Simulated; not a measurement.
# BrYbBi2O4, PBE with spin-orbit coupling: a self-consistent calculation at fixed positions

Program: an electronic-structure code (development build), plane waves with its own PAW datasets. The cell is a known structure type with other elements put in, at an estimated volume. It was generated, and needn't be a real material.

## Input

Lengths are in Å, energies in eV and positions fractional. Keys for the starting density, mixing and convergence are left out.

```yaml
crystal:
  lattice:
    - [3.88953519, 0.0, 0.0]
    - [0.0, 3.88953519, 0.0]
    - [0.0, 0.0, 9.14962288]
  atoms:
    - { symbol: Br, position: [0.0, 0.0, 0.5] }
    - { symbol: Yb, position: [0.0, 0.0, 0.0], spin: 1, spin_axis: [0.0, 0.0, 1.0] }
    - { symbol: Bi, position: [0.5, 0.5, 0.7256] }
    - { symbol: Bi, position: [0.5, 0.5, 0.2744] }
    - { symbol: O, position: [0.5, 0.0, 0.841] }
    - { symbol: O, position: [0.0, 0.5, 0.841] }
    - { symbol: O, position: [0.5, 0.0, 0.159] }
    - { symbol: O, position: [0.0, 0.5, 0.159] }
kpoints:
  mp_grid: { grid: [5, 5, 2], shift: [0.5, 0.5, 0.5] }
magnetization:
  noncollinear: true
  spin_orbit: true
scf:
  occupations: { method: fermi_dirac }
hamiltonian:
  pseudopotentials: { kind: paw_fr }
  xc: pbe
basis:
  ecutwfc: 420
```

## Result

- Free energy: -43744.7153 eV per cell, -5468.0894 eV per atom (its zero depends on the PAW datasets)
- Energy extrapolated to zero smearing: -43744.6360 eV per cell
- Valence electrons: 85
- k-points at the start of the run: 6
- Spin: spinor wavefunctions
- Total spin moment of the cell: about (0.0, 0.0, -0.5) μB

Electrons near each atom are the smooth valence density's integral over a sphere (radii in Å: Br 1.40, Yb 1.40, Bi 1.40, O 0.95). The spheres may overlap, only waves up to 11 Å⁻¹ are summed, and the values aren't ionic charges. The spin moments are the program's own, under a smooth weight round each atom that overlaps its neighbours', so an atom can show some of a neighbour's spin and they needn't add up to the total.

| Atom | Electrons | Spin moment (x, y, z), μB |
|---|---|---|
| Br 1 | 6.07 | 0.00, 0.00, 0.00 |
| Yb 2 | 21.89 | 0.00, 0.00, -0.35 |
| Bi 3 | 12.81 | 0.00, 0.00, 0.00 |
| Bi 4 | 12.81 | 0.00, 0.00, 0.00 |
| O 5 | 5.68 | 0.00, 0.00, -0.03 |
| O 6 | 5.68 | 0.00, 0.00, -0.03 |
| O 7 | 5.68 | 0.00, 0.00, -0.03 |
| O 8 | 5.68 | 0.00, 0.00, -0.03 |

Long-wave Fourier components of the smooth valence density, as its integral over the cell times exp(-iG·r), in electrons:

| h k l | d, Å | Re | Im |
|---|---|---|---|
| 0 0 1 | 9.150 | 24.7 | 0.00 |
| 0 0 2 | 4.575 | -5.10 | 0.00 |
| 0 1 0 | 3.889 | 3.22 | 0.00 |
| 1 0 0 | 3.889 | 3.22 | 0.00 |
| 0 1 1 | 3.579 | 17.1 | 0.00 |
| 0 1 -1 | 3.579 | 17.1 | 0.00 |
| 1 0 1 | 3.579 | 17.1 | 0.00 |
| 1 0 -1 | 3.579 | 17.1 | 0.00 |
| 0 0 3 | 3.050 | 2.60 | 0.00 |
| 0 1 2 | 2.963 | 33.8 | 0.00 |
| 0 1 -2 | 2.963 | 33.8 | 0.00 |
| 1 0 2 | 2.963 | 33.8 | 0.00 |
| 1 0 -2 | 2.963 | 33.8 | 0.00 |
| 1 1 0 | 2.750 | 15.1 | 0.00 |

This state isn't known to be the ground state.
